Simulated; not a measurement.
# BaGaCu2S4, HSE06: a self-consistent calculation at fixed positions

Program: an electronic-structure code (development build), plane waves with its own PAW datasets. The cell is a known structure type with other elements put in, then strained and with its atoms displaced. It was generated, and needn't be a real material.

## Input

Lengths are in Å, energies in eV and positions fractional. Keys for the starting density, mixing and convergence are left out.

```yaml
crystal:
  lattice:
    - [-3.560614, 3.745965, 3.256811]
    - [3.427931, -3.860626, 3.254632]
    - [3.561041, 3.861001, -3.3926]
  atoms:
    - { symbol: Ba, position: [0.978103, 0.957015, 0.980761] }
    - { symbol: Ga, position: [0.48448, 0.961479, 0.477587] }
    - { symbol: Cu, position: [0.187172, 0.495368, 0.698587] }
    - { symbol: Cu, position: [0.799332, 0.519578, 0.321446] }
    - { symbol: S, position: [0.522398, 0.374325, 0.546806] }
    - { symbol: S, position: [0.845649, 0.978289, 0.479775] }
    - { symbol: S, position: [0.475598, 0.981237, 0.860411] }
    - { symbol: S, position: [0.158555, 0.629828, 0.138391] }
kpoints:
  mp_grid: { grid: [2, 3, 2], shift: [0, 0, 0] }
magnetization:
  spin_polarized: false
scf:
  occupations: { method: fermi_dirac, width: 0.0123 }
hamiltonian:
  pseudopotentials: { kind: paw }
  xc: hse06
basis:
  ecutwfc: 420
```

## Result

The hybrid ran on the mesh above. Its free energy and density were then corrected to a 4×4×4 mesh, by adding the change that a PBE run showed between the two meshes.

- Free energy: -26602.1078 eV per cell, -3325.2635 eV per atom (its zero depends on the PAW datasets)
- Valence electrons: 85
- k-points at the start of the run: 8
- Spin: not polarised

Electrons near each atom are the smooth valence density's integral over a sphere (radii in Å: Ba 1.40, Ga 1.40, Cu 1.40, S 1.32). The spheres may overlap, only waves up to 11 Å⁻¹ are summed, and the values aren't ionic charges.

| Atom | Electrons |
|---|---|
| Ba 1 | 7.40 |
| Ga 2 | 12.78 |
| Cu 3 | 18.29 |
| Cu 4 | 18.16 |
| S 5 | 5.35 |
| S 6 | 5.46 |
| S 7 | 5.34 |
| S 8 | 5.57 |

Long-wave Fourier components of the smooth valence density, as its integral over the cell times exp(-iG·r), in electrons:

| h k l | d, Å | Re | Im |
|---|---|---|---|
| 1 -1 0 | 5.146 | -17.1 | 0.26 |
| 0 0 1 | 5.141 | -20.4 | 0.83 |
| 0 1 -1 | 5.032 | 2.15 | 0.61 |
| 1 0 0 | 4.858 | 3.12 | 0.17 |
| 1 0 -1 | 4.858 | -13.8 | -4.19 |
| 0 1 0 | 4.668 | -14.4 | 7.01 |
| 1 -1 1 | 3.802 | -17.5 | 0.00 |
| 1 -1 -1 | 3.492 | 33.9 | 1.01 |
| 1 1 -1 | 3.252 | 35.3 | 3.93 |
| 0 1 -2 | 3.032 | 35.3 | -6.32 |
| 1 -2 1 | 2.986 | 33.9 | -8.14 |
| 2 -1 0 | 2.957 | 35.2 | 10.3 |
| 1 0 1 | 2.911 | 32.1 | -5.37 |
| 1 0 -2 | 2.911 | 7.63 | 8.16 |

This state isn't known to be the ground state.
